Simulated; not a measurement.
# Ru8As16, a composed functional: a self-consistent calculation at fixed positions

Program: an electronic-structure code (development build), plane waves with its own PAW datasets. The cell is disordered. It was generated, and needn't be a real material.

## Input

Lengths are in Å, energies in eV and positions fractional. Keys for the starting density, mixing and convergence are left out.

```yaml
crystal:
  lattice:
    - [8.292102, 0.382403, -0.12343]
    - [-0.538696, 7.295194, 0.492535]
    - [-0.604786, 0.373982, 6.923274]
  atoms:
    - { symbol: Ru, position: [0.431369, 0.133092, 0.337926] }
    - { symbol: Ru, position: [0.873832, 0.185982, 0.982043] }
    - { symbol: Ru, position: [0.988683, 0.55118, 0.488626] }
    - { symbol: Ru, position: [0.404351, 0.550056, 0.061217] }
    - { symbol: Ru, position: [0.382193, 0.403778, 0.705763] }
    - { symbol: Ru, position: [0.330166, 0.759624, 0.355524] }
    - { symbol: Ru, position: [0.573033, 0.069616, 0.725811] }
    - { symbol: Ru, position: [0.055228, 0.997731, 0.311915] }
    - { symbol: As, position: [0.679238, 0.567768, 0.887805] }
    - { symbol: As, position: [0.771595, 0.30227, 0.294882] }
    - { symbol: As, position: [0.645663, 0.819028, 0.52428] }
    - { symbol: As, position: [0.168563, 0.676193, 0.804534] }
    - { symbol: As, position: [0.566307, 0.256124, 0.018435] }
    - { symbol: As, position: [0.67917, 0.961549, 0.189353] }
    - { symbol: As, position: [0.090483, 0.223457, 0.671607] }
    - { symbol: As, position: [0.111069, 0.962098, 0.945305] }
    - { symbol: As, position: [0.269233, 0.967022, 0.627062] }
    - { symbol: As, position: [0.187335, 0.27043, 0.046061] }
    - { symbol: As, position: [0.406679, 0.924101, 0.012189] }
    - { symbol: As, position: [0.598134, 0.543413, 0.375385] }
    - { symbol: As, position: [0.856022, 0.703876, 0.145963] }
    - { symbol: As, position: [0.844451, 0.855275, 0.804584] }
    - { symbol: As, position: [0.235641, 0.409652, 0.352399] }
    - { symbol: As, position: [0.751701, 0.364587, 0.649751] }
kpoints:
  mp_grid: { grid: [2, 3, 3], shift: [0.5, 0.5, 0.0] }
magnetization:
  spin_polarized: false
scf:
  occupations: { method: fermi_dirac }
  lower_state_search: "off"
hamiltonian:
  pseudopotentials: { kind: paw }
  xc: { exchange: { slater: 0.4, pbe: 0.6 }, correlation: lda }
basis:
  ecutwfc: 420
```

## Result

- Free energy: -124386.8534 eV per cell, -5182.7856 eV per atom (its zero depends on the PAW datasets)
- Energy extrapolated to zero smearing: -124386.4800 eV per cell
- Valence electrons: 368
- k-points at the start of the run: 9
- Spin: not polarised

Electrons near each atom are the smooth valence density's integral over a sphere (radii in Å: Ru 1.40, As 1.40). The spheres may overlap, only waves up to 11 Å⁻¹ are summed, and the values aren't ionic charges.

| Atom | Electrons |
|---|---|
| Ru 1 | 15.03 |
| Ru 2 | 15.17 |
| Ru 3 | 14.96 |
| Ru 4 | 15.21 |
| Ru 5 | 14.95 |
| Ru 6 | 15.00 |
| Ru 7 | 15.16 |
| Ru 8 | 14.87 |
| As 9 | 14.25 |
| As 10 | 14.17 |
| As 11 | 14.27 |
| As 12 | 14.08 |
| As 13 | 14.50 |
| As 14 | 14.34 |
| As 15 | 14.13 |
| As 16 | 14.48 |
| As 17 | 14.30 |
| As 18 | 14.20 |
| As 19 | 14.26 |
| As 20 | 14.32 |
| As 21 | 14.18 |
| As 22 | 14.26 |
| As 23 | 14.21 |
| As 24 | 14.29 |

Long-wave Fourier components of the smooth valence density, as its integral over the cell times exp(-iG·r), in electrons:

| h k l | d, Å | Re | Im |
|---|---|---|---|
| 1 0 0 | 8.260 | -21.6 | -1.08 |
| 0 1 0 | 7.272 | 10.1 | -12.6 |
| 0 0 1 | 6.872 | 12.2 | -3.29 |
| 1 0 -1 | 5.552 | -1.97 | -4.36 |
| 1 -1 0 | 5.502 | 8.97 | -10.1 |
| 1 1 0 | 5.415 | 5.41 | -6.28 |
| 0 1 1 | 5.337 | 20.8 | -2.79 |
| 1 0 1 | 5.049 | 3.05 | 17.0 |
| 0 1 -1 | 4.710 | 16.1 | -8.23 |
| 1 -1 -1 | 4.671 | 8.25 | 2.67 |
| 1 1 1 | 4.315 | 22.0 | 15.1 |
| 1 1 -1 | 4.193 | 25.0 | 12.2 |
| 2 0 0 | 4.130 | -27.3 | -13.9 |
| 1 -1 1 | 3.997 | 27.5 | -0.70 |

This state isn't known to be the ground state.
